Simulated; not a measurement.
# Ni5Al6Tb6, a composed functional: a self-consistent calculation at fixed positions

Program: an electronic-structure code (development build), plane waves with its own PAW datasets. The cell is a crystal's, with a point defect. It was generated, and needn't be a real material.

## Input

Lengths are in Å, energies in eV and positions fractional. Keys for the starting density, mixing and convergence are left out.

```yaml
crystal:
  lattice:
    - [6.952753, 0.244351, 0.042882]
    - [-3.264762, 5.746747, -0.380068]
    - [0.049412, -0.477164, 7.900547]
  atoms:
    - { symbol: Ni, position: [0.994917, 0.0004, 0.262121] }
    - { symbol: Ni, position: [0.981459, 0.996587, 0.742067] }
    - { symbol: Al, position: [0.244217, 0.984262, 0.00044] }
    - { symbol: Al, position: [0.247924, 0.999066, 0.489468] }
    - { symbol: Al, position: [0.748145, 0.746336, 0.015365] }
    - { symbol: Al, position: [0.740003, 0.747176, 0.510497] }
    - { symbol: Al, position: [0.022676, 0.258886, 0.010185] }
    - { symbol: Al, position: [0.000975, 0.255772, 0.489677] }
    - { symbol: Ni, position: [0.328859, 0.653921, 0.001757] }
    - { symbol: Ni, position: [0.64742, 0.325675, 0.992939] }
    - { symbol: Ni, position: [0.676247, 0.317677, 0.517129] }
    - { symbol: Tb, position: [0.571076, 0.007008, 0.254052] }
    - { symbol: Tb, position: [0.541791, 0.009097, 0.745995] }
    - { symbol: Tb, position: [0.451331, 0.45494, 0.239538] }
    - { symbol: Tb, position: [0.449473, 0.45152, 0.750973] }
    - { symbol: Tb, position: [0.99475, 0.536259, 0.258853] }
    - { symbol: Tb, position: [0.000495, 0.554483, 0.76492] }
kpoints:
  mp_grid: { grid: [3, 3, 3], shift: [0.0, 0.0, 0.5] }
magnetization:
  spin_polarized: false
scf:
  occupations: { method: gaussian, width: 0.0573 }
  lower_state_search: "off"
hamiltonian:
  pseudopotentials: { kind: paw }
  xc: { exchange: { pbe: 0.62, rpbe: 0.38 }, correlation: pbesol }
basis:
  ecutwfc: 420
```

## Result

- Free energy: -92214.1812 eV per cell, -5424.3636 eV per atom (its zero depends on the PAW datasets)
- Energy extrapolated to zero smearing: -92214.1168 eV per cell
- Valence electrons: 222
- k-points at the start of the run: 14
- Spin: not polarised

Electrons near each atom are the smooth valence density's integral over a sphere (radii in Å: Ni 1.38, Al 1.40, Tb 1.40). The spheres may overlap, only waves up to 11 Å⁻¹ are summed, and the values aren't ionic charges.

| Atom | Electrons |
|---|---|
| Ni 1 | 17.70 |
| Ni 2 | 17.58 |
| Al 3 | 2.18 |
| Al 4 | 2.13 |
| Al 5 | 2.23 |
| Al 6 | 2.16 |
| Al 7 | 2.25 |
| Al 8 | 2.30 |
| Ni 9 | 17.85 |
| Ni 10 | 17.81 |
| Ni 11 | 17.82 |
| Tb 12 | 17.05 |
| Tb 13 | 17.07 |
| Tb 14 | 17.05 |
| Tb 15 | 17.06 |
| Tb 16 | 17.02 |
| Tb 17 | 17.02 |

Long-wave Fourier components of the smooth valence density, as its integral over the cell times exp(-iG·r), in electrons:

| h k l | d, Å | Re | Im |
|---|---|---|---|
| 0 0 1 | 7.856 | 16.2 | 1.89 |
| 1 0 0 | 6.161 | -17.3 | 17.6 |
| 0 1 0 | 5.825 | -16.8 | -17.7 |
| 1 -1 0 | 5.780 | -17.5 | -10.2 |
| 0 1 -1 | 4.978 | -15.1 | 14.2 |
| 1 0 -1 | 4.964 | -11.6 | -14.3 |
| 1 -1 1 | 4.835 | 0.60 | 9.69 |
| 1 0 1 | 4.740 | -12.1 | -18.9 |
| 1 -1 -1 | 4.495 | -10.1 | 13.2 |
| 0 1 1 | 4.428 | -13.3 | 13.0 |
| 0 0 2 | 3.928 | -60.6 | 0.80 |
| 1 1 0 | 3.498 | 43.2 | 35.1 |
| 2 -1 0 | 3.469 | 41.0 | -24.9 |
| 0 1 -2 | 3.458 | -22.2 | -12.0 |

This state isn't known to be the ground state.
